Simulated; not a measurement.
# O6Ba2MoMn, PBE: a self-consistent calculation at fixed positions

Program: an electronic-structure code (development build), plane waves with its own PAW datasets. The cell is strained, with displaced atoms. It was generated, and needn't be a real material.

## Input

Lengths are in Å, energies in eV and positions fractional. Keys for the starting density, mixing and convergence are left out.

```yaml
crystal:
  lattice:
    - [-0.07693, 4.164999, 4.145291]
    - [3.977039, 0.045911, 4.02245]
    - [4.025138, 4.090257, -0.002188]
  atoms:
    - { symbol: O, position: [0.747874, 0.250885, 0.274914] }
    - { symbol: O, position: [0.246978, 0.751238, 0.262342] }
    - { symbol: O, position: [0.264243, 0.744046, 0.724056] }
    - { symbol: O, position: [0.758805, 0.269448, 0.715433] }
    - { symbol: O, position: [0.262881, 0.251215, 0.74266] }
    - { symbol: O, position: [0.729978, 0.730344, 0.268463] }
    - { symbol: Ba, position: [0.235703, 0.242779, 0.255987] }
    - { symbol: Ba, position: [0.755901, 0.752914, 0.758594] }
    - { symbol: Mo, position: [0.507596, 0.487614, 0.501897] }
    - { symbol: Mn, position: [0.016196, 0.991448, 0.990559] }
  symmetry: { detect: false, time_reversal: true }
kpoints:
  mp_grid: { grid: [4, 4, 4], shift: [0.0, 0.5, 0.0] }
magnetization:
  spin_polarized: true
scf:
  occupations: { method: fermi_dirac, width: 0.0116 }
  lower_state_search: "off"
hamiltonian:
  pseudopotentials: { kind: paw }
  xc: pbe
basis:
  ecutwfc: 420
```

## Result

- Free energy: -24166.8578 eV per cell, -2416.6858 eV per atom (its zero depends on the PAW datasets)
- Energy extrapolated to zero smearing: -24166.8564 eV per cell
- Valence electrons: 85
- k-points at the start of the run: 32
- Spin: collinear
- Total spin moment of the cell: about 4.6 μB

Electrons near each atom are the smooth valence density's integral over a sphere (radii in Å: O 0.95, Ba 1.40, Mo 1.40, Mn 1.40). The spheres may overlap, only waves up to 11 Å⁻¹ are summed, and the values aren't ionic charges. The spin moments are the program's own, from other spheres that don't overlap.

| Atom | Electrons | Spin moment, μB |
|---|---|---|
| O 1 | 5.73 | 0.03 |
| O 2 | 5.68 | 0.05 |
| O 3 | 5.72 | 0.04 |
| O 4 | 5.71 | 0.03 |
| O 5 | 5.71 | 0.05 |
| O 6 | 5.72 | 0.04 |
| Ba 7 | 7.41 | 0.00 |
| Ba 8 | 7.41 | 0.00 |
| Mo 9 | 13.68 | 0.02 |
| Mn 10 | 14.36 | 3.76 |

Long-wave Fourier components of the smooth valence density, as its integral over the cell times exp(-iG·r), in electrons:

| h k l | d, Å | Re | Im |
|---|---|---|---|
| 1 0 0 | 4.812 | 1.52 | -0.82 |
| 0 0 1 | 4.697 | -2.03 | 0.75 |
| 1 1 1 | 4.692 | -2.11 | -0.06 |
| 0 1 0 | 4.623 | 0.97 | -0.09 |
| 1 0 1 | 4.103 | 21.2 | -1.91 |
| 1 1 0 | 4.082 | 21.4 | -2.64 |
| 0 1 1 | 4.038 | 21.3 | 2.41 |
| 2 1 1 | 2.937 | 15.2 | -1.84 |
| 1 0 -1 | 2.916 | 15.1 | -2.34 |
| 1 -1 0 | 2.887 | 14.7 | -2.65 |
| 1 1 2 | 2.869 | 15.2 | 0.17 |
| 0 1 -1 | 2.853 | 14.9 | 1.41 |
| 1 2 1 | 2.828 | 14.6 | -0.17 |
| 2 1 0 | 2.503 | 4.77 | -1.14 |

This state isn't known to be the ground state.
